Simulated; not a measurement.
# B3N6LiSr4, r2SCAN: a self-consistent calculation at fixed positions

Program: an electronic-structure code (development build), plane waves with its own PAW datasets. The cell is strained, with displaced atoms. It was generated, and needn't be a real material.

## Input

Lengths are in Å, energies in eV and positions fractional. Keys for the starting density, mixing and convergence are left out.

```yaml
crystal:
  lattice:
    - [-3.713565, 3.731396, 3.818584]
    - [3.96705, -3.688872, 4.029544]
    - [3.749327, 3.724634, -3.77606]
  atoms:
    - { symbol: B, position: [0.973476, 0.492377, 0.48073] }
    - { symbol: B, position: [0.497455, 0.998167, 0.485039] }
    - { symbol: B, position: [0.509803, 0.49562, 0.001661] }
    - { symbol: "N", position: [0.019162, 0.340449, 0.338375] }
    - { symbol: "N", position: [0.308142, 0.99431, 0.321343] }
    - { symbol: "N", position: [0.977996, 0.656835, 0.67664] }
    - { symbol: "N", position: [0.690452, 0.04143, 0.721832] }
    - { symbol: "N", position: [0.334707, 0.323202, 0.992879] }
    - { symbol: "N", position: [0.691379, 0.66607, 0.981792] }
    - { symbol: Li, position: [0.997357, 0.993883, 0.005223] }
    - { symbol: Sr, position: [0.51502, 0.493969, 0.49428] }
    - { symbol: Sr, position: [0.493153, 0.005764, 0.996113] }
    - { symbol: Sr, position: [0.997522, 0.997056, 0.520776] }
    - { symbol: Sr, position: [0.006524, 0.497354, 0.994072] }
kpoints:
  mp_grid: { grid: [4, 3, 4], shift: [0.0, 0.0, 0.5] }
magnetization:
  spin_polarized: false
scf:
  occupations: { method: gaussian, width: 0.0422 }
  lower_state_search: "off"
hamiltonian:
  pseudopotentials: { kind: paw }
  xc: r2scan
basis:
  ecutwfc: 500
```

## Result

- Free energy: -17220.1857 eV per cell, -1230.0133 eV per atom (its zero depends on the PAW datasets)
- Energy extrapolated to zero smearing: -17220.1857 eV per cell
- Valence electrons: 82
- k-points at the start of the run: 24
- Spin: not polarised

Electrons near each atom are the smooth valence density's integral over a sphere (radii in Å: B 1.15, N 1.02, Li 1.40, Sr 1.40). The spheres may overlap, only waves up to 11 Å⁻¹ are summed, and the values aren't ionic charges.

| Atom | Electrons |
|---|---|
| B 1 | 4.35 |
| B 2 | 4.09 |
| B 3 | 4.06 |
| N 4 | 5.07 |
| N 5 | 5.10 |
| N 6 | 5.07 |
| N 7 | 4.92 |
| N 8 | 5.11 |
| N 9 | 4.93 |
| Li 10 | 2.58 |
| Sr 11 | 8.04 |
| Sr 12 | 8.03 |
| Sr 13 | 8.01 |
| Sr 14 | 8.06 |

Long-wave Fourier components of the smooth valence density, as the integral over the cell of the density times exp(-iG·r), in electrons:

| h k l | d, Å | Re | Im |
|---|---|---|---|
| 0 1 0 | 5.681 | -0.23 | -1.85 |
| 1 0 0 | 5.430 | 2.13 | 1.17 |
| 0 0 1 | 5.381 | 2.29 | 1.98 |
| 0 1 -1 | 5.372 | 1.33 | -0.65 |
| 1 -1 0 | 5.334 | 0.81 | -3.29 |
| 1 0 -1 | 5.323 | 2.34 | -1.02 |
| 1 1 -1 | 3.918 | -5.15 | 1.67 |
| 1 -1 -1 | 3.852 | -5.15 | 0.40 |
| 1 -1 1 | 3.728 | -5.30 | 0.55 |
| 1 1 0 | 3.251 | -10.7 | 0.07 |
| 0 1 1 | 3.221 | -8.04 | 0.62 |
| 0 2 -1 | 3.215 | -12.7 | -0.90 |
| 1 -2 0 | 3.189 | -11.6 | -0.51 |
| 1 0 1 | 3.137 | -13.0 | 0.66 |

This state isn't known to be the ground state.
